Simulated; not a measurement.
# Ti2Tb2O, PBE: a self-consistent calculation at fixed positions

Program: an electronic-structure code (development build), plane waves with its own PAW datasets. The system is an isolated atom, molecule or cluster in a periodic box.

## Input

Lengths are in Å, energies in eV and positions fractional. Keys for the starting density, mixing and convergence are left out.

```yaml
crystal:
  lattice:
    - [11.695654, 0.0, 0.0]
    - [0.0, 12.018321, 0.0]
    - [0.0, 0.0, 11.967832]
  atoms:
    - { symbol: Ti, position: [0.600668749, 0.36599963, 0.403484347] }
    - { symbol: Tb, position: [0.56347949, 0.499504766, 0.632456299] }
    - { symbol: O, position: [0.509187096, 0.489101441, 0.440737364] }
    - { symbol: Ti, position: [0.376097077, 0.564089822, 0.449396837] }
    - { symbol: Tb, position: [0.623902923, 0.63400037, 0.367543701] }
kpoints:
  mp_grid: { grid: [1, 1, 1], shift: [0.0, 0.0, 0.0] }
magnetization:
  spin_polarized: false
scf:
  occupations: { method: fermi_dirac }
  lower_state_search: "off"
hamiltonian:
  pseudopotentials: { kind: paw }
  xc: pbe
basis:
  ecutwfc: 420
```

## Result

- Free energy: -25436.0265 eV per cell, -5087.2053 eV per atom (its zero depends on the PAW datasets)
- Energy extrapolated to zero smearing: -25434.9275 eV per cell
- Valence electrons: 68
- k-points at the start of the run: 1
- Spin: not polarised

Electrons near each atom are the smooth valence density's integral over a sphere (radii in Å: Ti 1.40, Tb 1.40, O 0.95). The spheres may overlap, only waves up to 11 Å⁻¹ are summed, and the values aren't ionic charges.

| Atom | Electrons |
|---|---|
| Ti 1 | 10.88 |
| Tb 2 | 16.85 |
| O 3 | 5.80 |
| Ti 4 | 11.07 |
| Tb 5 | 16.86 |

Long-wave Fourier components of the smooth valence density, as its integral over the cell times exp(-iG·r), in electrons:

| h k l | d, Å | Re | Im |
|---|---|---|---|
| 0 1 0 | 12.018 | -54.5 | 8.99 |
| 0 0 1 | 11.968 | -50.5 | -12.3 |
| 1 0 0 | 11.696 | -53.0 | 18.8 |
| 0 1 1 | 8.480 | 47.0 | -0.43 |
| 0 1 -1 | 8.480 | 34.7 | -11.0 |
| 1 1 0 | 8.382 | 42.2 | -18.0 |
| 1 -1 0 | 8.382 | 44.4 | -7.20 |
| 1 0 1 | 8.365 | 45.0 | -4.23 |
| 1 0 -1 | 8.365 | 34.1 | -18.2 |
| 1 1 1 | 6.865 | -38.5 | 11.3 |
| 1 1 -1 | 6.865 | -27.9 | 9.50 |
| 1 -1 1 | 6.865 | -29.6 | -1.17 |
| 1 -1 -1 | 6.865 | -34.1 | 8.73 |
| 0 2 0 | 6.009 | 26.2 | -12.4 |

This state isn't known to be the ground state.
